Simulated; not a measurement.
# IrVZr2H4, r2SCAN +U: a self-consistent calculation at fixed positions

Program: an electronic-structure code (development build), plane waves with its own PAW datasets. The cell is a stack of two films. It was generated, and needn't be a real material.

## Input

Lengths are in Å, energies in eV and positions fractional. Keys for the starting density, mixing and convergence are left out.

```yaml
crystal:
  lattice:
    - [3.181978, 0.008705, -0.001236]
    - [0.008705, 3.210749, -0.003133]
    - [-0.003398, -0.008613, 8.751849]
  atoms:
    - { symbol: Ir, position: [0.619576, 0.763732, 0.227607], spin: 1.0 }
    - { symbol: V, position: [0.184177, 0.336357, 0.064913], spin: 2.0 }
    - { symbol: Zr, position: [0.5063, 2.0e-05, 0.562747], spin: 0.0 }
    - { symbol: Zr, position: [0.941255, 0.541626, 0.845583], spin: 0.0 }
    - { symbol: H, position: [0.004841, 0.051462, 0.420024], spin: 0.0 }
    - { symbol: H, position: [0.415449, 0.525774, 0.724767], spin: 0.0 }
    - { symbol: H, position: [0.470841, 0.565311, 0.438709], spin: 0.0 }
    - { symbol: H, position: [0.934927, 0.055852, 0.725734], spin: 0.0 }
kpoints:
  mp_grid: { grid: [6, 6, 2], shift: [0.0, 0.0, 0.0] }
magnetization:
  spin_polarized: true
scf:
  occupations: { method: fermi_dirac }
hamiltonian:
  pseudopotentials: { kind: paw }
  xc: r2scan
  hubbard:
    projectors: all-electron-ortho-atomic
    sites: [{ species: V, l: d, u: 6.21, j: 0.86 }]
basis:
  ecutwfc: 500
```

## Result

- Free energy: -23314.8816 eV per cell, -2914.3602 eV per atom (its zero depends on the PAW datasets)
- Energy extrapolated to zero smearing: -23314.8361 eV per cell
- Valence electrons: 58
- k-points at the start of the run: 40
- Spin: collinear
- Total spin moment of the cell: about 2.2 μB

Electrons near each atom are the smooth valence density's integral over a sphere (radii in Å: Ir 1.40, V 1.40, Zr 1.40, H 0.66). The spheres may overlap, only waves up to 11 Å⁻¹ are summed, and the values aren't ionic charges. The spin moments are the program's own, from other spheres that don't overlap.

| Atom | Electrons | Spin moment, μB |
|---|---|---|
| Ir 1 | 15.89 | 0.01 |
| V 2 | 12.52 | 1.93 |
| Zr 3 | 10.20 | -0.02 |
| Zr 4 | 10.59 | -0.01 |
| H 5 | 0.67 | 0.00 |
| H 6 | 0.78 | 0.01 |
| H 7 | 0.74 | 0.00 |
| H 8 | 0.78 | 0.00 |

Eigenvalues of the Hubbard occupation matrices (spin up; spin down):

- V 2 3d: 0.14 0.26 0.82 0.89 0.96; 0.06 0.07 0.12 0.15 0.24

Long-wave Fourier components of the smooth valence density, as its integral over the cell times exp(-iG·r), in electrons:

| h k l | d, Å | Re | Im |
|---|---|---|---|
| 0 0 1 | 8.752 | 7.53 | -6.39 |
| 0 0 2 | 4.376 | -3.22 | -8.49 |
| 0 1 0 | 3.211 | -3.51 | 4.71 |
| 1 0 0 | 3.182 | -4.50 | 1.53 |
| 0 1 -1 | 3.016 | -18.4 | -2.60 |
| 0 1 1 | 3.012 | -6.60 | -6.08 |
| 1 0 -1 | 2.991 | 8.69 | -13.1 |
| 1 0 1 | 2.990 | 12.3 | 3.24 |
| 0 0 3 | 2.917 | -8.82 | 5.16 |
| 0 1 -2 | 2.591 | 5.17 | -7.56 |
| 0 1 2 | 2.586 | -1.67 | -17.8 |
| 1 0 -2 | 2.574 | 7.46 | -18.0 |
| 1 0 2 | 2.573 | -1.90 | -3.32 |
| 1 1 0 | 2.266 | -17.6 | -4.22 |

This state isn't known to be the ground state.
